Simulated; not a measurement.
# Si2Au2Sr, PBE: a self-consistent calculation at fixed positions

Program: an electronic-structure code (development build), plane waves with its own PAW datasets. The cell is a crystal's, with a point defect. It was generated, and needn't be a real material.

## Input

Lengths are in Å, energies in eV and positions fractional. Keys for the starting density, mixing and convergence are left out.

```yaml
crystal:
  lattice:
    - [0.014117, 4.329987, -0.074619]
    - [4.326536, 0.014117, 0.045479]
    - [2.117562, 2.258624, -5.012871]
  atoms:
    - { symbol: Si, position: [0.763354, 0.24023, 0.500174] }
    - { symbol: Au, position: [0.241225, 0.750173, 0.51179] }
    - { symbol: Sr, position: [0.007748, 0.990532, 0.988267] }
    - { symbol: Au, position: [0.36033, 0.371869, 0.272167] }
    - { symbol: Si, position: [0.635011, 0.647336, 0.722589] }
kpoints:
  mp_grid: { grid: [5, 5, 4], shift: [0.0, 0.5, 0.5] }
magnetization:
  spin_polarized: false
scf:
  occupations: { method: fermi_dirac }
  lower_state_search: "off"
hamiltonian:
  pseudopotentials: { kind: paw }
  xc: pbe
basis:
  ecutwfc: 420
```

## Result

- Free energy: -31115.1624 eV per cell, -6223.0325 eV per atom (its zero depends on the PAW datasets)
- Energy extrapolated to zero smearing: -31115.1210 eV per cell
- Valence electrons: 56
- k-points at the start of the run: 50
- Spin: not polarised

Electrons near each atom are the smooth valence density's integral over a sphere (radii in Å: Si 1.40, Au 1.40, Sr 1.40). The spheres may overlap, only waves up to 11 Å⁻¹ are summed, and the values aren't ionic charges.

| Atom | Electrons |
|---|---|
| Si 1 | 3.63 |
| Au 2 | 18.31 |
| Sr 3 | 8.12 |
| Au 4 | 18.27 |
| Si 5 | 3.66 |

Long-wave Fourier components of the smooth valence density, as its integral over the cell times exp(-iG·r), in electrons:

| h k l | d, Å | Re | Im |
|---|---|---|---|
| 0 0 1 | 4.995 | -13.7 | -11.4 |
| 1 0 1 | 4.022 | -4.60 | 21.6 |
| 0 1 0 | 4.001 | -4.80 | 3.98 |
| 0 1 1 | 3.939 | -5.23 | -1.65 |
| 1 0 0 | 3.922 | -3.31 | -22.0 |
| 1 1 1 | 3.070 | 4.65 | 0.30 |
| 1 -1 0 | 3.049 | 4.59 | -0.06 |
| 1 0 2 | 2.685 | 12.4 | -3.75 |
| 0 1 -1 | 2.666 | 13.7 | -15.5 |
| 1 -1 1 | 2.649 | 14.1 | -10.1 |
| 1 1 2 | 2.627 | 12.9 | -9.84 |
| 0 1 2 | 2.612 | 14.6 | 15.0 |
| 1 1 0 | 2.605 | 13.3 | 10.1 |
| 1 0 -1 | 2.596 | 11.6 | 3.97 |

This state isn't known to be the ground state.
